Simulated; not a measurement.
# Se2CrCu, a composed functional: a self-consistent calculation at fixed positions

Program: an electronic-structure code (development build), plane waves with its own PAW datasets. The cell is a known structure type with other elements put in, at an estimated volume. It was generated, and needn't be a real material.

## Input

Lengths are in Å, energies in eV and positions fractional. Keys for the starting density, mixing and convergence are left out.

```yaml
crystal:
  lattice:
    - [1.827285, 3.16495, 0.0]
    - [-1.827285, 3.16495, 0.0]
    - [-1.827285, 1.05498, 6.582831]
  atoms:
    - { symbol: Se, position: [0.26, 0.48, 0.78], spin: 0.0 }
    - { symbol: Cr, position: [0.86, 0.28, 0.58], spin: 3.0 }
    - { symbol: Se, position: [0.13, 0.74, 0.39], spin: 0.0 }
    - { symbol: Cu, position: [0.0, 0.0, 0.0], spin: 1.0 }
kpoints:
  mp_grid: { grid: [6, 6, 3], shift: [0, 0, 0] }
magnetization:
  spin_polarized: true
scf:
  occupations: { method: fermi_dirac }
hamiltonian:
  pseudopotentials: { kind: paw }
  xc: { exchange: pbesol, correlation: pbesol, exx: { coeff: 0.209 } }
basis:
  ecutwfc: 420
```

## Result

- Free energy: -20824.5829 eV per cell, -5206.1457 eV per atom (its zero depends on the PAW datasets)
- Energy extrapolated to zero smearing: -20824.5800 eV per cell
- Valence electrons: 65
- k-points at the start of the run: 34
- Spin: collinear
- Total spin moment of the cell: about 3.0 μB

Electrons near each atom are the smooth valence density's integral over a sphere (radii in Å: Se 1.40, Cr 1.40, Cu 1.40). The spheres may overlap, only waves up to 11 Å⁻¹ are summed, and the values aren't ionic charges. The spin moments are the program's own, from other spheres that don't overlap.

| Atom | Electrons | Spin moment, μB |
|---|---|---|
| Se 1 | 15.34 | -0.11 |
| Cr 2 | 13.54 | 3.00 |
| Se 3 | 15.23 | -0.17 |
| Cu 4 | 18.37 | -0.02 |

Long-wave Fourier components of the smooth valence density, as its integral over the cell times exp(-iG·r), in electrons:

| h k l | d, Å | Re | Im |
|---|---|---|---|
| 0 0 1 | 6.583 | -1.76 | 11.1 |
| 0 0 2 | 3.291 | 12.0 | 7.19 |
| 1 0 0 | 3.125 | 27.9 | -11.9 |
| 1 1 0 | 3.125 | 27.9 | 11.9 |
| 0 1 1 | 3.125 | 27.9 | -11.9 |
| 0 1 0 | 3.014 | 1.36 | 0.26 |
| 1 0 -1 | 3.014 | 1.36 | 0.26 |
| 1 1 1 | 3.014 | 1.36 | -0.26 |
| 1 1 -1 | 2.664 | 5.53 | 4.39 |
| 0 1 2 | 2.664 | 5.53 | -4.39 |
| 1 0 1 | 2.664 | 5.53 | -4.39 |
| 0 1 -1 | 2.470 | 2.28 | 9.05 |
| 1 0 -2 | 2.470 | 2.28 | 9.05 |
| 1 1 2 | 2.470 | 2.28 | -9.05 |

This state isn't known to be the ground state.
